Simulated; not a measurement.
# Si2F2Lu, HSE06: a self-consistent calculation at fixed positions

Program: an electronic-structure code (development build), plane waves with its own PAW datasets. The cell is a known structure type with other elements put in, at an estimated volume. It was generated, and needn't be a real material.

## Input

Lengths are in Å, energies in eV and positions fractional. Keys for the starting density, mixing and convergence are left out.

```yaml
crystal:
  lattice:
    - [0.0, 3.89776, 0.0]
    - [3.89776, 0.0, 0.0]
    - [1.94888, 1.94888, -4.738698]
  atoms:
    - { symbol: Si, position: [0.375, 0.375, 0.25] }
    - { symbol: Si, position: [0.625, 0.625, 0.75] }
    - { symbol: F, position: [0.75, 0.25, 0.5] }
    - { symbol: F, position: [0.25, 0.75, 0.5] }
    - { symbol: Lu, position: [0.0, 0.0, 0.0] }
kpoints:
  mp_grid: { grid: [3, 3, 3], shift: [0, 0, 0] }
magnetization:
  spin_polarized: false
scf:
  occupations: { method: fermi_dirac }
hamiltonian:
  pseudopotentials: { kind: paw }
  xc: hse06
basis:
  ecutwfc: 420
```

## Result

The hybrid ran on the mesh above. Its free energy and density were then corrected to a 5×5×4 mesh, by adding the change that a PBE run showed between the two meshes.

- Free energy: -17617.7292 eV per cell, -3523.5458 eV per atom (its zero depends on the PAW datasets)
- Valence electrons: 47
- k-points at the start of the run: 6
- Spin: not polarised

Electrons near each atom are the smooth valence density's integral over a sphere (radii in Å: Si 1.40, F 0.96, Lu 1.40). The spheres may overlap, only waves up to 11 Å⁻¹ are summed, and the values aren't ionic charges.

| Atom | Electrons |
|---|---|
| Si 1 | 3.25 |
| Si 2 | 3.25 |
| F 3 | 6.72 |
| F 4 | 6.72 |
| Lu 5 | 22.81 |

Long-wave Fourier components of the smooth valence density, as its integral over the cell times exp(-iG·r), in electrons:

| h k l | d, Å | Re | Im |
|---|---|---|---|
| 0 0 1 | 4.739 | 8.69 | 0.00 |
| 0 1 0 | 3.605 | 16.4 | 0.00 |
| 0 1 1 | 3.605 | 16.4 | 0.00 |
| 1 0 0 | 3.605 | 16.4 | 0.00 |
| 1 0 1 | 3.605 | 16.4 | 0.00 |
| 1 1 1 | 2.756 | 7.23 | 0.00 |
| 1 -1 0 | 2.756 | 7.23 | 0.00 |
| 0 1 2 | 2.454 | 15.6 | 0.00 |
| 0 1 -1 | 2.454 | 15.6 | 0.00 |
| 1 0 2 | 2.454 | 15.6 | 0.00 |
| 1 0 -1 | 2.454 | 15.6 | 0.00 |
| 1 1 0 | 2.382 | 24.2 | 0.00 |
| 1 1 2 | 2.382 | 24.2 | 0.00 |
| 1 -1 1 | 2.382 | 24.2 | 0.00 |

This state isn't known to be the ground state.
